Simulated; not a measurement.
# OsC2H3N, HSE06: a self-consistent calculation at fixed positions

Program: an electronic-structure code (development build), plane waves with its own PAW datasets. The system is an isolated atom, molecule or cluster in a periodic box.

## Input

Lengths are in Å, energies in eV and positions fractional. Keys for the starting density, mixing and convergence are left out.

```yaml
crystal:
  lattice:
    - [11.168579, 0.0, 0.0]
    - [0.0, 11.222785, 0.0]
    - [0.0, 0.0, 12.975925]
  atoms:
    - { symbol: Os, position: [0.471524004, 0.474641287, 0.499492235] }
    - { symbol: C, position: [0.551909689, 0.557125852, 0.37528137] }
    - { symbol: H, position: [0.532885274, 0.652548902, 0.375641812] }
    - { symbol: H, position: [0.650862543, 0.546647476, 0.375291895] }
    - { symbol: H, position: [0.518693744, 0.520299733, 0.30050799] }
    - { symbol: C, position: [0.392393126, 0.38909449, 0.628505866] }
    - { symbol: "N", position: [0.349137457, 0.347451098, 0.69949201] }
kpoints:
  mp_grid: { grid: [1, 1, 1], shift: [0, 0, 0] }
magnetization:
  spin_polarized: false
scf:
  occupations: { method: fermi_dirac }
hamiltonian:
  pseudopotentials: { kind: paw }
  xc: hse06
basis:
  ecutwfc: 420
```

## Result

- Free energy: -12309.9406 eV per cell, -1758.5629 eV per atom (its zero depends on the PAW datasets)
- Valence electrons: 32
- k-points at the start of the run: 1
- Spin: not polarised

Electrons near each atom are the smooth valence density's integral over a sphere (radii in Å: Os 1.40, C 1.06, H 0.66, N 1.02). The spheres may overlap, only waves up to 11 Å⁻¹ are summed, and the values aren't ionic charges.

| Atom | Electrons |
|---|---|
| Os 1 | 14.28 |
| C 2 | 4.45 |
| H 3 | 0.85 |
| H 4 | 0.83 |
| H 5 | 0.82 |
| C 6 | 4.75 |
| N 7 | 5.25 |

Long-wave Fourier components of the smooth valence density, as its integral over the cell times exp(-iG·r), in electrons:

| h k l | d, Å | Re | Im |
|---|---|---|---|
| 0 0 1 | 12.976 | -23.9 | 2.58 |
| 0 1 0 | 11.223 | -26.7 | -6.46 |
| 1 0 0 | 11.169 | -26.8 | -6.86 |
| 0 1 1 | 8.488 | 28.3 | 3.18 |
| 0 1 -1 | 8.488 | 13.7 | 3.80 |
| 1 0 1 | 8.465 | 28.1 | 3.52 |
| 1 0 -1 | 8.465 | 14.0 | 4.19 |
| 1 1 0 | 7.917 | 17.1 | 8.66 |
| 1 -1 0 | 7.917 | 29.0 | 0.35 |
| 1 1 1 | 6.758 | -25.6 | -9.85 |
| 1 1 -1 | 6.758 | -6.15 | -1.17 |
| 1 -1 1 | 6.758 | -21.4 | 2.31 |
| 1 -1 -1 | 6.758 | -21.9 | -2.98 |
| 0 0 2 | 6.488 | 9.14 | -0.23 |

A later search on this cell and these settings reached a state 25 meV per atom lower, so the state above isn't the ground state.
